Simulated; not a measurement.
# Rh2O4, PBE +U: a self-consistent calculation at fixed positions

Program: an electronic-structure code (development build), plane waves with its own PAW datasets. The cell is a known structure type with other elements put in, at an estimated volume. It was generated, and needn't be a real material.

## Input

Lengths are in Å, energies in eV and positions fractional. Keys for the starting density, mixing and convergence are left out.

```yaml
crystal:
  lattice:
    - [4.55072602, 0.0, 0.0]
    - [0.0, 4.55072602, 0.0]
    - [0.0, 0.0, 2.99142738]
  atoms:
    - { symbol: Rh, position: [0.0, 0.0, 0.0], spin: 5.0 }
    - { symbol: Rh, position: [0.5, 0.5, 0.5], spin: -5.0 }
    - { symbol: O, position: [0.304, 0.304, 0.0] }
    - { symbol: O, position: [0.696, 0.696, 0.0] }
    - { symbol: O, position: [0.804, 0.196, 0.5] }
    - { symbol: O, position: [0.196, 0.804, 0.5] }
kpoints:
  mp_grid: { grid: [4, 4, 6], shift: [0.5, 0.5, 0.5] }
magnetization:
  spin_polarized: true
scf:
  occupations: { method: fermi_dirac }
hamiltonian:
  pseudopotentials: { kind: paw }
  xc: pbe
  hubbard:
    projectors: all-electron-ortho-atomic
    sites: [{ species: Rh, l: d, u_eff: 2.56 }]
basis:
  ecutwfc: 420
```

## Result

- Free energy: -15066.5411 eV per cell, -2511.0902 eV per atom (its zero depends on the PAW datasets)
- Energy extrapolated to zero smearing: -15066.4820 eV per cell
- Valence electrons: 58
- k-points at the start of the run: 18
- Spin: collinear
- Total spin moment of the cell: about -0.5 μB

Electrons near each atom are the smooth valence density's integral over a sphere (radii in Å: Rh 1.40, O 0.95). The spheres may overlap, only waves up to 11 Å⁻¹ are summed, and the values aren't ionic charges. The spin moments are the program's own, from other spheres that don't overlap.

| Atom | Electrons | Spin moment, μB |
|---|---|---|
| Rh 1 | 17.09 | -0.10 |
| Rh 2 | 17.09 | -0.10 |
| O 3 | 5.72 | -0.05 |
| O 4 | 5.72 | -0.05 |
| O 5 | 5.72 | -0.05 |
| O 6 | 5.72 | -0.05 |

Long-wave Fourier components of the smooth valence density, as its integral over the cell times exp(-iG·r), in electrons:

| h k l | d, Å | Re | Im |
|---|---|---|---|
| 1 1 0 | 3.218 | 24.1 | 0.00 |
| 1 -1 0 | 3.218 | 24.1 | 0.00 |
| 0 1 1 | 2.500 | 12.6 | 0.00 |
| 0 1 -1 | 2.500 | 12.6 | 0.00 |
| 1 0 1 | 2.500 | 12.6 | 0.00 |
| 1 0 -1 | 2.500 | 12.6 | 0.00 |
| 0 2 0 | 2.275 | 5.14 | 0.00 |
| 2 0 0 | 2.275 | 5.14 | 0.00 |
| 1 1 1 | 2.191 | -11.9 | 0.00 |
| 1 1 -1 | 2.191 | -11.9 | 0.00 |
| 1 -1 1 | 2.191 | 11.9 | 0.00 |
| 1 -1 -1 | 2.191 | 11.9 | 0.00 |
| 1 2 0 | 2.035 | 7.29 | 0.00 |
| 1 -2 0 | 2.035 | -7.29 | 0.00 |

This state isn't known to be the ground state.
